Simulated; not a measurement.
# O8Ni2Mn4, r2SCAN: a self-consistent calculation at fixed positions

Program: an electronic-structure code (development build), plane waves with its own PAW datasets. The cell is disordered. It was generated, and needn't be a real material.

## Input

Lengths are in Å, energies in eV and positions fractional. Keys for the starting density, mixing and convergence are left out.

```yaml
crystal:
  lattice:
    - [5.471749, -0.128482, -1.510518]
    - [0.350574, 4.794572, -0.311901]
    - [0.673689, -0.046588, 6.221997]
  atoms:
    - { symbol: O, position: [0.462235, 0.124458, 0.293488] }
    - { symbol: O, position: [0.20935, 0.978914, 0.11282] }
    - { symbol: O, position: [0.956233, 0.770393, 0.124941] }
    - { symbol: O, position: [0.671639, 0.670701, 0.192841] }
    - { symbol: O, position: [0.106041, 0.071129, 0.820977] }
    - { symbol: O, position: [0.770309, 0.005524, 0.300238] }
    - { symbol: O, position: [0.948066, 0.390135, 0.721187] }
    - { symbol: O, position: [0.978126, 0.564748, 0.389802] }
    - { symbol: Ni, position: [0.309154, 0.546161, 0.21571] }
    - { symbol: Ni, position: [0.449126, 0.825314, 0.895803] }
    - { symbol: Mn, position: [0.772568, 0.822367, 0.633145] }
    - { symbol: Mn, position: [0.890026, 0.298149, 0.067057] }
    - { symbol: Mn, position: [0.165157, 0.984902, 0.467894] }
    - { symbol: Mn, position: [0.516965, 0.340146, 0.669088] }
kpoints:
  mp_grid: { grid: [3, 4, 3], shift: [0.0, 0.0, 0.0] }
magnetization:
  spin_polarized: false
scf:
  occupations: { method: fermi_dirac }
  lower_state_search: "off"
hamiltonian:
  pseudopotentials: { kind: paw }
  xc: r2scan
basis:
  ecutwfc: 500
```

## Result

- Free energy: -31815.9471 eV per cell, -2272.5676 eV per atom (its zero depends on the PAW datasets)
- Energy extrapolated to zero smearing: -31815.5388 eV per cell
- Valence electrons: 144
- k-points at the start of the run: 19
- Spin: not polarised

Electrons near each atom are the smooth valence density's integral over a sphere (radii in Å: O 0.95, Ni 1.38, Mn 1.40). The spheres may overlap, only waves up to 11 Å⁻¹ are summed, and the values aren't ionic charges.

| Atom | Electrons |
|---|---|
| O 1 | 5.41 |
| O 2 | 5.49 |
| O 3 | 5.43 |
| O 4 | 5.44 |
| O 5 | 5.44 |
| O 6 | 5.43 |
| O 7 | 5.39 |
| O 8 | 5.42 |
| Ni 9 | 17.23 |
| Ni 10 | 17.25 |
| Mn 11 | 13.92 |
| Mn 12 | 13.97 |
| Mn 13 | 14.00 |
| Mn 14 | 13.87 |

Long-wave Fourier components of the smooth valence density, as its integral over the cell times exp(-iG·r), in electrons:

| h k l | d, Å | Re | Im |
|---|---|---|---|
| 0 0 1 | 6.168 | 4.19 | -8.85 |
| 1 0 0 | 5.596 | -1.59 | -4.55 |
| 0 1 0 | 4.800 | 7.69 | 11.6 |
| 1 0 -1 | 4.512 | 9.10 | 7.87 |
| 0 1 -1 | 3.892 | -8.87 | -6.81 |
| 1 0 1 | 3.854 | -16.3 | -13.0 |
| 1 1 0 | 3.747 | 5.55 | -11.2 |
| 0 1 1 | 3.692 | -2.51 | 11.8 |
| 1 -1 0 | 3.547 | 2.90 | 3.78 |
| 1 1 -1 | 3.436 | -7.57 | -16.6 |
| 1 -1 -1 | 3.157 | -26.1 | 16.8 |
| 0 0 2 | 3.084 | -15.0 | -15.9 |
| 1 1 1 | 3.011 | 18.3 | -28.1 |
| 1 -1 1 | 2.999 | -12.8 | 27.0 |

This state isn't known to be the ground state.
